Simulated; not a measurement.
# NaO2Rh, r2SCANh: a self-consistent calculation at fixed positions

Program: an electronic-structure code (development build), plane waves with its own PAW datasets. The cell matches entry 1540092 of the Crystallography Open Database, at 1.043 times its volume per atom.

## Input

Lengths are in Å, energies in eV and positions fractional. Keys for the starting density, mixing and convergence are left out.

```yaml
crystal:
  lattice:
    - [3.141277, 0.0, 0.0]
    - [-1.570639, 2.720428, 0.0]
    - [0.0, -1.813616, 5.249658]
  atoms:
    - { symbol: Na, position: [0.0, 0.0, 0.0] }
    - { symbol: O, position: [0.234, 0.468, 0.702] }
    - { symbol: O, position: [0.766, 0.532, 0.298] }
    - { symbol: Rh, position: [0.5, 0.0, 0.5], spin: 1.0 }
kpoints:
  mp_grid: { grid: [4, 4, 2], shift: [0, 0, 0] }
magnetization:
  spin_polarized: true
scf:
  occupations: { method: fermi_dirac }
hamiltonian:
  pseudopotentials: { kind: paw }
  xc: r2scanh
basis:
  ecutwfc: 500
```

## Result

The hybrid ran on the mesh above. Its free energy and density were then corrected to a 7×7×4 mesh, by adding the change that an r2SCAN run showed between the two meshes.

- Free energy: -9040.2214 eV per cell, -2260.0553 eV per atom (its zero depends on the PAW datasets)
- Valence electrons: 38
- k-points at the start of the run: 14
- Spin: collinear, with every site's spin moment under 0.01 μB

Electrons near each atom are the smooth valence density's integral over a sphere (radii in Å: Na 1.40, O 0.95, Rh 1.40). The spheres may overlap, only waves up to 11 Å⁻¹ are summed, and the values aren't ionic charges.

| Atom | Electrons |
|---|---|
| Na 1 | 8.45 |
| O 2 | 5.69 |
| O 3 | 5.69 |
| Rh 4 | 16.40 |

Long-wave Fourier components of the smooth valence density, as its integral over the cell times exp(-iG·r), in electrons:

| h k l | d, Å | Re | Im |
|---|---|---|---|
| 0 0 1 | 5.250 | -9.64 | 0.00 |
| 1 0 0 | 2.681 | -2.44 | 0.00 |
| 1 -1 0 | 2.681 | -2.44 | 0.00 |
| 0 1 -1 | 2.681 | -2.44 | 0.00 |
| 0 0 2 | 2.625 | 8.90 | 0.00 |
| 1 -1 1 | 2.571 | 7.61 | 0.00 |
| 0 1 0 | 2.571 | 7.61 | 0.00 |
| 1 0 -1 | 2.571 | 7.61 | 0.00 |
| 0 1 -2 | 2.238 | 20.0 | 0.00 |
| 1 -1 -1 | 2.238 | 20.0 | 0.00 |
| 1 0 1 | 2.238 | 20.0 | 0.00 |
| 0 1 1 | 2.059 | 1.39 | 0.00 |
| 1 0 -2 | 2.059 | 1.39 | 0.00 |
| 1 -1 2 | 2.059 | 1.39 | 0.00 |

This state isn't known to be the ground state.
